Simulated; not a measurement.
# Mg4Pt2Si2, PBE: a self-consistent calculation at fixed positions

Program: an electronic-structure code (development build), plane waves with its own PAW datasets. The cell matches entry 9007784 of the Crystallography Open Database, at 0.972 times its volume per atom.

## Input

Lengths are in Å, energies in eV and positions fractional. Keys for the starting density, mixing and convergence are left out.

```yaml
crystal:
  lattice:
    - [2.106799, 3.649081, 0.0]
    - [-2.106799, 3.649081, 0.0]
    - [0.0, 0.0, 8.460872]
  atoms:
    - { symbol: Mg, position: [0.33333, 0.33334, 0.5782] }
    - { symbol: Mg, position: [0.66666, 0.66667, 0.0782] }
    - { symbol: Mg, position: [0.33333, 0.33334, 0.9218] }
    - { symbol: Mg, position: [0.66667, 0.66667, 0.4218] }
    - { symbol: Pt, position: [0.33333, 0.33334, 0.25] }
    - { symbol: Pt, position: [0.66666, 0.66667, 0.75] }
    - { symbol: Si, position: [0.0, 0.0, 0.25] }
    - { symbol: Si, position: [0.0, 0.0, 0.75] }
kpoints:
  mp_grid: { grid: [5, 5, 2], shift: [0.0, 0.0, 0.0] }
magnetization:
  spin_polarized: false
scf:
  occupations: { method: fermi_dirac }
  lower_state_search: "off"
hamiltonian:
  pseudopotentials: { kind: paw }
  xc: pbe
basis:
  ecutwfc: 420
```

## Result

- Free energy: -34017.5451 eV per cell, -4252.1931 eV per atom (its zero depends on the PAW datasets)
- Energy extrapolated to zero smearing: -34017.5020 eV per cell
- Valence electrons: 84
- k-points at the start of the run: 10
- Spin: not polarised

Electrons near each atom are the smooth valence density's integral over a sphere (radii in Å: Mg 1.40, Pt 1.40, Si 1.40). The spheres may overlap, only waves up to 11 Å⁻¹ are summed, and the values aren't ionic charges.

| Atom | Electrons |
|---|---|
| Mg 1 | 9.19 |
| Mg 2 | 9.19 |
| Mg 3 | 9.19 |
| Mg 4 | 9.19 |
| Pt 5 | 17.29 |
| Pt 6 | 17.29 |
| Si 7 | 3.61 |
| Si 8 | 3.61 |

Long-wave Fourier components of the smooth valence density, as its integral over the cell times exp(-iG·r), in electrons:

| h k l | d, Å | Re | Im |
|---|---|---|---|
| 0 0 2 | 4.230 | -13.9 | 0.00 |
| 0 1 0 | 3.649 | -24.8 | 0.00 |
| 1 0 0 | 3.649 | -24.8 | 0.00 |
| 1 1 0 | 3.649 | -24.8 | 0.00 |
| 1 0 1 | 3.351 | -8.52 | 0.00 |
| 1 0 -1 | 3.351 | 8.52 | 0.00 |
| 0 1 1 | 3.351 | -8.52 | 0.00 |
| 0 1 -1 | 3.351 | 8.52 | 0.00 |
| 1 1 1 | 3.351 | 8.52 | 0.00 |
| 1 1 -1 | 3.351 | -8.52 | 0.00 |
| 0 1 2 | 2.763 | 0.80 | 0.00 |
| 0 1 -2 | 2.763 | 0.80 | 0.00 |
| 1 0 2 | 2.763 | 0.80 | 0.00 |
| 1 0 -2 | 2.763 | 0.80 | 0.00 |

This state isn't known to be the ground state.
